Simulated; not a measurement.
# Li2Rh2Ge7Si, r2SCAN: a self-consistent calculation at fixed positions

Program: an electronic-structure code (development build), plane waves with its own PAW datasets. The cell is a crystal's, with a point defect. It was generated, and needn't be a real material.

## Input

Lengths are in Å, energies in eV and positions fractional. Keys for the starting density, mixing and convergence are left out.

```yaml
crystal:
  lattice:
    - [-0.049813, 5.689381, 0.187945]
    - [5.770379, -0.049813, -0.0442]
    - [2.898408, 2.657668, -4.853259]
  atoms:
    - { symbol: Li, position: [0.983813, 0.97156, 0.017765] }
    - { symbol: Li, position: [0.512442, 0.499067, 0.984818] }
    - { symbol: Rh, position: [0.228951, 0.223891, 0.537368] }
    - { symbol: Rh, position: [0.723522, 0.746519, 0.496832] }
    - { symbol: Ge, position: [0.710187, 0.540874, 0.246578] }
    - { symbol: Si, position: [0.523773, 0.052052, 0.235206] }
    - { symbol: Ge, position: [0.037823, 0.225119, 0.280907] }
    - { symbol: Ge, position: [0.179901, 0.679527, 0.300266] }
    - { symbol: Ge, position: [0.798577, 0.244491, 0.772685] }
    - { symbol: Ge, position: [0.008764, 0.809636, 0.692035] }
    - { symbol: Ge, position: [0.466407, 0.935991, 0.721215] }
    - { symbol: Ge, position: [0.317513, 0.468703, 0.702914] }
kpoints:
  mp_grid: { grid: [4, 4, 4], shift: [0.0, 0.5, 0.5] }
magnetization:
  spin_polarized: false
scf:
  occupations: { method: gaussian, width: 0.1294 }
  lower_state_search: "off"
hamiltonian:
  pseudopotentials: { kind: paw }
  xc: r2scan
basis:
  ecutwfc: 500
```

## Result

- Free energy: -43997.7025 eV per cell, -3666.4752 eV per atom (its zero depends on the PAW datasets)
- Energy extrapolated to zero smearing: -43997.6928 eV per cell
- Valence electrons: 142
- k-points at the start of the run: 32
- Spin: not polarised

Electrons near each atom are the smooth valence density's integral over a sphere (radii in Å: Li 1.40, Rh 1.40, Ge 1.40, Si 1.40). The spheres may overlap, only waves up to 11 Å⁻¹ are summed, and the values aren't ionic charges.

| Atom | Electrons |
|---|---|
| Li 1 | 3.83 |
| Li 2 | 3.67 |
| Rh 3 | 17.33 |
| Rh 4 | 17.05 |
| Ge 5 | 13.24 |
| Si 6 | 3.64 |
| Ge 7 | 13.35 |
| Ge 8 | 13.27 |
| Ge 9 | 13.37 |
| Ge 10 | 13.51 |
| Ge 11 | 13.43 |
| Ge 12 | 13.58 |

Long-wave Fourier components of the smooth valence density, as its integral over the cell times exp(-iG·r), in electrons:

| h k l | d, Å | Re | Im |
|---|---|---|---|
| 1 0 0 | 5.064 | 9.71 | -3.93 |
| 0 1 1 | 5.008 | 2.74 | 9.31 |
| 0 1 0 | 4.945 | -6.39 | 3.37 |
| 0 0 1 | 4.917 | -36.7 | 11.6 |
| 1 0 1 | 4.784 | 0.89 | -2.62 |
| 1 -1 0 | 4.082 | 15.6 | 5.69 |
| 1 1 1 | 4.014 | 5.16 | 1.58 |
| 1 -1 -1 | 3.233 | -14.6 | 3.50 |
| 1 1 0 | 3.166 | -5.75 | -6.31 |
| 1 1 2 | 3.056 | -18.4 | 10.2 |
| 1 -1 1 | 3.055 | -21.4 | -8.38 |
| 1 0 -1 | 2.923 | -6.37 | 18.7 |
| 0 2 1 | 2.885 | -4.79 | 4.84 |
| 0 1 2 | 2.868 | 10.4 | -1.47 |

This state isn't known to be the ground state.
